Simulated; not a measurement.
# Sb4Gd4Co2, r2SCAN: a self-consistent calculation at fixed positions

Program: an electronic-structure code (development build), plane waves with its own PAW datasets. The cell is a slab in vacuum. It was generated, and needn't be a real material.

## Input

Lengths are in Å, energies in eV and positions fractional. Keys for the starting density, mixing and convergence are left out.

```yaml
crystal:
  lattice:
    - [9.77466, 0.0, 0.0]
    - [-0.705573, -6.147711, 0.0]
    - [0.0, 0.0, 17.102227]
  atoms:
    - { symbol: Sb, position: [0.574751, 0.259098, 0.04026] }
    - { symbol: Sb, position: [0.45091, 0.623248, 0.099592] }
    - { symbol: Gd, position: [0.999592, 0.057025, 0.230379] }
    - { symbol: Gd, position: [0.184517, 0.576356, 0.133464] }
    - { symbol: Gd, position: [0.731326, 0.486846, 0.199735] }
    - { symbol: Gd, position: [0.387447, 0.129027, 0.183395] }
    - { symbol: Co, position: [0.393085, 0.895018, 0.023363] }
    - { symbol: Co, position: [0.660542, 0.927167, 0.119133] }
    - { symbol: Sb, position: [0.875891, 0.804206, 0.068492] }
    - { symbol: Sb, position: [0.154908, 0.063632, 0.064775] }
kpoints:
  mp_grid: { grid: [2, 3, 1], shift: [0.0, 0.0, 0.0] }
magnetization:
  spin_polarized: false
scf:
  occupations: { method: methfessel_paxton, width: 0.2569 }
  lower_state_search: standard
hamiltonian:
  pseudopotentials: { kind: paw }
  xc: r2scan
basis:
  ecutwfc: 500
```

## Result

- Free energy: -73608.1751 eV per cell, -7360.8175 eV per atom (its zero depends on the PAW datasets)
- Energy extrapolated to zero smearing: -73608.2262 eV per cell
- Valence electrons: 166
- k-points at the start of the run: 4
- Spin: not polarised

Electrons near each atom are the smooth valence density's integral over a sphere (radii in Å: Sb 1.40, Gd 1.40, Co 1.39). The spheres may overlap, only waves up to 11 Å⁻¹ are summed, and the values aren't ionic charges.

| Atom | Electrons |
|---|---|
| Sb 1 | 13.11 |
| Sb 2 | 13.46 |
| Gd 3 | 15.78 |
| Gd 4 | 15.90 |
| Gd 5 | 15.79 |
| Gd 6 | 15.88 |
| Co 7 | 16.54 |
| Co 8 | 16.43 |
| Sb 9 | 13.10 |
| Sb 10 | 13.15 |

Long-wave Fourier components of the smooth valence density, as its integral over the cell times exp(-iG·r), in electrons:

| h k l | d, Å | Re | Im |
|---|---|---|---|
| 0 0 1 | 17.102 | 109 | -101 |
| 1 0 0 | 9.711 | -20.9 | -5.58 |
| 0 0 2 | 8.551 | 9.96 | -104 |
| 1 0 1 | 8.444 | -23.7 | -4.74 |
| 1 0 -1 | 8.444 | -25.8 | -11.6 |
| 1 0 2 | 6.418 | -25.6 | 6.98 |
| 1 0 -2 | 6.418 | -18.1 | -27.1 |
| 0 1 0 | 6.148 | 28.8 | 9.27 |
| 0 1 1 | 5.785 | 21.5 | 3.28 |
| 0 1 -1 | 5.785 | 21.3 | 26.3 |
| 0 0 3 | 5.701 | -27.0 | -45.3 |
| 1 -1 0 | 5.485 | 7.63 | -12.4 |
| 1 -1 1 | 5.223 | -8.60 | -18.2 |
| 1 -1 -1 | 5.223 | 3.36 | 6.30 |

This state isn't known to be the ground state.
